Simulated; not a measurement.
# ZnNMn3, HSE06: a self-consistent calculation at fixed positions

Program: an electronic-structure code (development build), plane waves with its own PAW datasets. The cell is a known structure type with other elements put in, then strained and with its atoms displaced. It was generated, and needn't be a real material.

## Input

Lengths are in Å, energies in eV and positions fractional. Keys for the starting density, mixing and convergence are left out.

```yaml
crystal:
  lattice:
    - [3.995332, 0.007385, 0.017097]
    - [0.007385, 4.009494, 0.012317]
    - [0.017097, 0.012317, 3.886368]
  atoms:
    - { symbol: Zn, position: [0.98979, 0.019611, 0.021639] }
    - { symbol: "N", position: [0.499654, 0.488243, 0.486145] }
    - { symbol: Mn, position: [0.005768, 0.498957, 0.506125] }
    - { symbol: Mn, position: [0.508389, 0.004285, 0.49519] }
    - { symbol: Mn, position: [0.506414, 0.513344, 0.002227] }
kpoints:
  mp_grid: { grid: [3, 3, 3], shift: [0, 0, 0] }
magnetization:
  spin_polarized: false
scf:
  occupations: { method: gaussian, width: 0.0441 }
hamiltonian:
  pseudopotentials: { kind: paw }
  xc: hse06
basis:
  ecutwfc: 420
```

## Result

The hybrid ran on the mesh above. Its free energy and density were then corrected to a 5×5×5 mesh, by adding the change that a PBE run showed between the two meshes.

- Free energy: -15390.3957 eV per cell, -3078.0791 eV per atom (its zero depends on the PAW datasets)
- Valence electrons: 62
- k-points at the start of the run: 14
- Spin: not polarised

Electrons near each atom are the smooth valence density's integral over a sphere (radii in Å: Zn 1.40, N 1.02, Mn 1.40). The spheres may overlap, only waves up to 11 Å⁻¹ are summed, and the values aren't ionic charges.

| Atom | Electrons |
|---|---|
| Zn 1 | 11.26 |
| N 2 | 5.08 |
| Mn 3 | 14.71 |
| Mn 4 | 14.74 |
| Mn 5 | 14.86 |

Long-wave Fourier components of the smooth valence density, as its integral over the cell times exp(-iG·r), in electrons:

| h k l | d, Å | Re | Im |
|---|---|---|---|
| 0 1 0 | 4.009 | -6.23 | -0.88 |
| 1 0 0 | 3.995 | -6.26 | 1.30 |
| 0 0 1 | 3.886 | -6.24 | -1.71 |
| 1 1 0 | 2.835 | 1.20 | -0.37 |
| 1 -1 0 | 2.825 | 1.11 | 2.42 |
| 0 1 1 | 2.799 | 0.99 | -0.95 |
| 1 0 1 | 2.798 | 1.27 | 0.77 |
| 0 1 -1 | 2.782 | 1.28 | 1.78 |
| 1 0 -1 | 2.774 | 1.05 | 0.76 |
| 1 1 1 | 2.302 | 29.9 | -3.98 |
| 1 -1 1 | 2.287 | 29.9 | -0.07 |
| 1 -1 -1 | 2.283 | 29.5 | 2.63 |
| 1 1 -1 | 2.279 | 29.7 | -1.21 |
| 0 2 0 | 2.005 | 30.8 | -2.84 |

This state isn't known to be the ground state.
